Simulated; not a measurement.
# Li4H4RhPd9Lu3B3, r2SCAN: a self-consistent calculation at fixed positions

Program: an electronic-structure code (development build), plane waves with its own PAW datasets. The cell is a stack of two films. It was generated, and needn't be a real material.

## Input

Lengths are in Å, energies in eV and positions fractional. Keys for the starting density, mixing and convergence are left out.

```yaml
crystal:
  lattice:
    - [4.550489, -0.084443, 0.060227]
    - [0.348906, 4.382678, -0.09597]
    - [0.196568, -0.334703, 14.841469]
  atoms:
    - { symbol: Li, position: [0.601905, 0.781301, 0.065607] }
    - { symbol: Li, position: [0.730666, 0.249587, 0.177817] }
    - { symbol: Li, position: [0.194722, 0.546467, 0.139984] }
    - { symbol: Li, position: [0.068928, 0.058141, 0.017374] }
    - { symbol: H, position: [0.973234, 0.363874, 0.257035] }
    - { symbol: H, position: [0.010241, 0.862999, 0.156423] }
    - { symbol: H, position: [0.50743, 0.678045, 0.227321] }
    - { symbol: H, position: [0.81333, 0.434403, 0.037699] }
    - { symbol: Rh, position: [0.212747, 0.031861, 0.242913] }
    - { symbol: Pd, position: [0.225418, 0.274917, 0.351869] }
    - { symbol: Pd, position: [0.19294, 0.258314, 0.583636] }
    - { symbol: Pd, position: [0.223458, 0.26493, 0.811685] }
    - { symbol: Pd, position: [0.678605, 0.267927, 0.464133] }
    - { symbol: Pd, position: [0.740895, 0.274365, 0.697954] }
    - { symbol: Pd, position: [0.729033, 0.253872, 0.9247] }
    - { symbol: Pd, position: [0.215556, 0.780626, 0.466913] }
    - { symbol: Pd, position: [0.210646, 0.748633, 0.698473] }
    - { symbol: Pd, position: [0.261043, 0.731801, 0.914867] }
    - { symbol: Lu, position: [0.657876, 0.787211, 0.343512] }
    - { symbol: Lu, position: [0.679944, 0.75196, 0.586223] }
    - { symbol: Lu, position: [0.752693, 0.766531, 0.811385] }
    - { symbol: B, position: [0.244231, 0.270814, 0.462275] }
    - { symbol: B, position: [0.216829, 0.231174, 0.690467] }
    - { symbol: B, position: [0.234907, 0.260013, 0.911885] }
kpoints:
  mp_grid: { grid: [4, 4, 2], shift: [0.5, 0.5, 0.5] }
magnetization:
  spin_polarized: false
scf:
  occupations: { method: gaussian, width: 0.1481 }
  lower_state_search: "off"
hamiltonian:
  pseudopotentials: { kind: paw }
  xc: r2scan
basis:
  ecutwfc: 500
```

## Result

- Free energy: -114864.3940 eV per cell, -4786.0164 eV per atom (its zero depends on the PAW datasets)
- Energy extrapolated to zero smearing: -114864.3651 eV per cell
- Valence electrons: 279
- k-points at the start of the run: 16
- Spin: not polarised

Electrons near each atom are the smooth valence density's integral over a sphere (radii in Å: Li 1.40, H 0.66, Rh 1.40, Pd 1.40, Lu 1.40, B 1.15). The spheres may overlap, only waves up to 11 Å⁻¹ are summed, and the values aren't ionic charges.

| Atom | Electrons |
|---|---|
| Li 1 | 2.69 |
| Li 2 | 2.90 |
| Li 3 | 2.94 |
| Li 4 | 3.58 |
| H 5 | 0.71 |
| H 6 | 0.69 |
| H 7 | 0.68 |
| H 8 | 0.64 |
| Rh 9 | 17.53 |
| Pd 10 | 19.08 |
| Pd 11 | 18.42 |
| Pd 12 | 18.60 |
| Pd 13 | 17.68 |
| Pd 14 | 17.68 |
| Pd 15 | 17.55 |
| Pd 16 | 17.66 |
| Pd 17 | 17.74 |
| Pd 18 | 17.69 |
| Lu 19 | 23.00 |
| Lu 20 | 23.02 |
| Lu 21 | 23.12 |
| B 22 | 4.60 |
| B 23 | 4.74 |
| B 24 | 4.96 |

Long-wave Fourier components of the smooth valence density, as its integral over the cell times exp(-iG·r), in electrons:

| h k l | d, Å | Re | Im |
|---|---|---|---|
| 0 0 1 | 14.826 | -49.7 | 46.4 |
| 0 0 2 | 7.413 | -14.7 | 43.8 |
| 0 0 3 | 4.942 | 2.14 | 18.7 |
| 1 0 0 | 4.541 | -7.51 | -5.26 |
| 0 1 0 | 4.385 | 12.0 | 8.68 |
| 1 0 1 | 4.379 | -4.72 | 6.49 |
| 1 0 -1 | 4.307 | 24.9 | -7.16 |
| 0 1 -1 | 4.257 | 3.92 | 12.1 |
| 0 1 1 | 4.154 | -6.47 | -19.9 |
| 1 0 2 | 3.925 | -8.08 | -2.92 |
| 0 1 -2 | 3.851 | -8.83 | -7.02 |
| 1 0 -2 | 3.822 | -8.82 | 14.6 |
| 0 0 4 | 3.707 | -15.3 | -3.21 |
| 0 1 2 | 3.702 | -11.7 | -1.44 |

This state isn't known to be the ground state.
